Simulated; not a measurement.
# Cl4Bi2Ag2S2, r2SCAN: a self-consistent calculation at fixed positions

Program: an electronic-structure code (development build), plane waves with its own PAW datasets. The cell matches entry 1509234 of the Crystallography Open Database, at 0.993 times its volume per atom.

## Input

Lengths are in Å, energies in eV and positions fractional. Keys for the starting density, mixing and convergence are left out.

```yaml
crystal:
  lattice:
    - [3.961597, 0.0, 0.0]
    - [1.980799, -6.839766, 0.0]
    - [0.0, 0.0, -8.803106]
  atoms:
    - { symbol: Cl, position: [0.34378, 0.31244, 0.43785] }
    - { symbol: Cl, position: [0.65622, 0.68756, 0.93785] }
    - { symbol: Cl, position: [0.65622, 0.68756, 0.56215] }
    - { symbol: Cl, position: [0.34378, 0.31244, 0.06215] }
    - { symbol: Bi, position: [0.29152, 0.41696, 0.75] }
    - { symbol: Bi, position: [0.70848, 0.58304, 0.25] }
    - { symbol: Ag, position: [0.0, 0.0, 0.5] }
    - { symbol: Ag, position: [0.0, 0.0, 0.0] }
    - { symbol: S, position: [0.91903, 0.16194, 0.75] }
    - { symbol: S, position: [0.08097, 0.83806, 0.25] }
kpoints:
  mp_grid: { grid: [5, 3, 2], shift: [0.5, 0.5, 0.0] }
magnetization:
  spin_polarized: false
scf:
  occupations: { method: fermi_dirac }
  lower_state_search: "off"
hamiltonian:
  pseudopotentials: { kind: paw }
  xc: r2scan
basis:
  ecutwfc: 500
```

## Result

- Free energy: -46183.2783 eV per cell, -4618.3278 eV per atom (its zero depends on the PAW datasets)
- Energy extrapolated to zero smearing: -46183.2782 eV per cell
- Valence electrons: 108
- k-points at the start of the run: 16
- Spin: not polarised

Electrons near each atom are the smooth valence density's integral over a sphere (radii in Å: Cl 1.28, Bi 1.40, Ag 1.40, S 1.32). The spheres may overlap, only waves up to 11 Å⁻¹ are summed, and the values aren't ionic charges.

| Atom | Electrons |
|---|---|
| Cl 1 | 6.21 |
| Cl 2 | 6.21 |
| Cl 3 | 6.21 |
| Cl 4 | 6.21 |
| Bi 5 | 12.55 |
| Bi 6 | 12.55 |
| Ag 7 | 17.99 |
| Ag 8 | 17.99 |
| S 9 | 5.41 |
| S 10 | 5.41 |

Long-wave Fourier components of the smooth valence density, as its integral over the cell times exp(-iG·r), in electrons:

| h k l | d, Å | Re | Im |
|---|---|---|---|
| 0 1 0 | 6.840 | 8.58 | 0.00 |
| 0 1 1 | 5.401 | 11.6 | 0.00 |
| 0 1 -1 | 5.401 | -11.6 | 0.00 |
| 0 0 2 | 4.402 | 16.3 | 0.00 |
| 1 0 0 | 3.805 | 20.3 | 0.00 |
| 1 1 0 | 3.805 | 20.3 | 0.00 |
| 0 1 2 | 3.701 | 36.5 | 0.00 |
| 0 1 -2 | 3.701 | 36.5 | 0.00 |
| 1 0 1 | 3.493 | 8.76 | 0.00 |
| 1 0 -1 | 3.493 | -8.76 | 0.00 |
| 1 1 1 | 3.493 | -8.76 | 0.00 |
| 1 1 -1 | 3.493 | 8.76 | 0.00 |
| 0 2 0 | 3.420 | 21.8 | 0.00 |
| 0 2 1 | 3.188 | -5.10 | 0.00 |

This state isn't known to be the ground state.
